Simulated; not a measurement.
# V2F8, PBE: a self-consistent calculation at fixed positions

Program: an electronic-structure code (development build), plane waves with its own PAW datasets. The cell is a known structure type with other elements put in, at an estimated volume. It was generated, and needn't be a real material.

## Input

Lengths are in Å, energies in eV and positions fractional. Keys for the starting density, mixing and convergence are left out.

```yaml
crystal:
  lattice:
    - [4.724782, 0.0, 0.0]
    - [0.0, 4.724782, 0.0]
    - [0.0, 0.0, 4.971242]
  atoms:
    - { symbol: V, position: [0.0, 0.0, 0.25] }
    - { symbol: V, position: [0.0, 0.0, 0.75] }
    - { symbol: F, position: [0.2359, 0.0921, 0.0] }
    - { symbol: F, position: [0.9079, 0.2359, 0.0] }
    - { symbol: F, position: [0.7641, 0.9079, 0.0] }
    - { symbol: F, position: [0.0921, 0.7641, 0.0] }
    - { symbol: F, position: [0.2359, 0.9079, 0.5] }
    - { symbol: F, position: [0.9079, 0.7641, 0.5] }
    - { symbol: F, position: [0.7641, 0.0921, 0.5] }
    - { symbol: F, position: [0.0921, 0.2359, 0.5] }
kpoints:
  mp_grid: { grid: [4, 4, 4], shift: [0.5, 0.5, 0.5] }
magnetization:
  spin_polarized: false
scf:
  occupations: { method: fermi_dirac }
  lower_state_search: "off"
hamiltonian:
  pseudopotentials: { kind: paw }
  xc: pbe
basis:
  ecutwfc: 420
```

## Result

- Free energy: -12269.7754 eV per cell, -1226.9775 eV per atom (its zero depends on the PAW datasets)
- Energy extrapolated to zero smearing: -12269.6092 eV per cell
- Valence electrons: 82
- k-points at the start of the run: 6
- Spin: not polarised

Electrons near each atom are the smooth valence density's integral over a sphere (radii in Å: V 1.40, F 0.96). The spheres may overlap, only waves up to 11 Å⁻¹ are summed, and the values aren't ionic charges.

| Atom | Electrons |
|---|---|
| V 1 | 17.79 |
| V 2 | 17.79 |
| F 3 | 7.08 |
| F 4 | 7.08 |
| F 5 | 7.08 |
| F 6 | 7.08 |
| F 7 | 7.08 |
| F 8 | 7.08 |
| F 9 | 7.08 |
| F 10 | 7.08 |

Long-wave Fourier components of the smooth valence density, as its integral over the cell times exp(-iG·r), in electrons:

| h k l | d, Å | Re | Im |
|---|---|---|---|
| 0 1 0 | 4.725 | 44.0 | 0.00 |
| 1 0 0 | 4.725 | 44.0 | 0.00 |
| 1 1 0 | 3.341 | 20.9 | 0.00 |
| 1 -1 0 | 3.341 | 20.9 | 0.00 |
| 0 0 2 | 2.486 | 25.1 | 0.00 |
| 0 2 0 | 2.362 | 2.81 | 0.00 |
| 2 0 0 | 2.362 | 2.81 | 0.00 |
| 0 1 2 | 2.200 | 3.69 | 0.00 |
| 0 1 -2 | 2.200 | 3.69 | 0.00 |
| 1 0 2 | 2.200 | 3.69 | 0.00 |
| 1 0 -2 | 2.200 | 3.69 | 0.00 |
| 1 2 0 | 2.113 | -1.11 | 0.00 |
| 1 -2 0 | 2.113 | -1.11 | 0.00 |
| 2 1 0 | 2.113 | -1.11 | 0.00 |

This state isn't known to be the ground state.
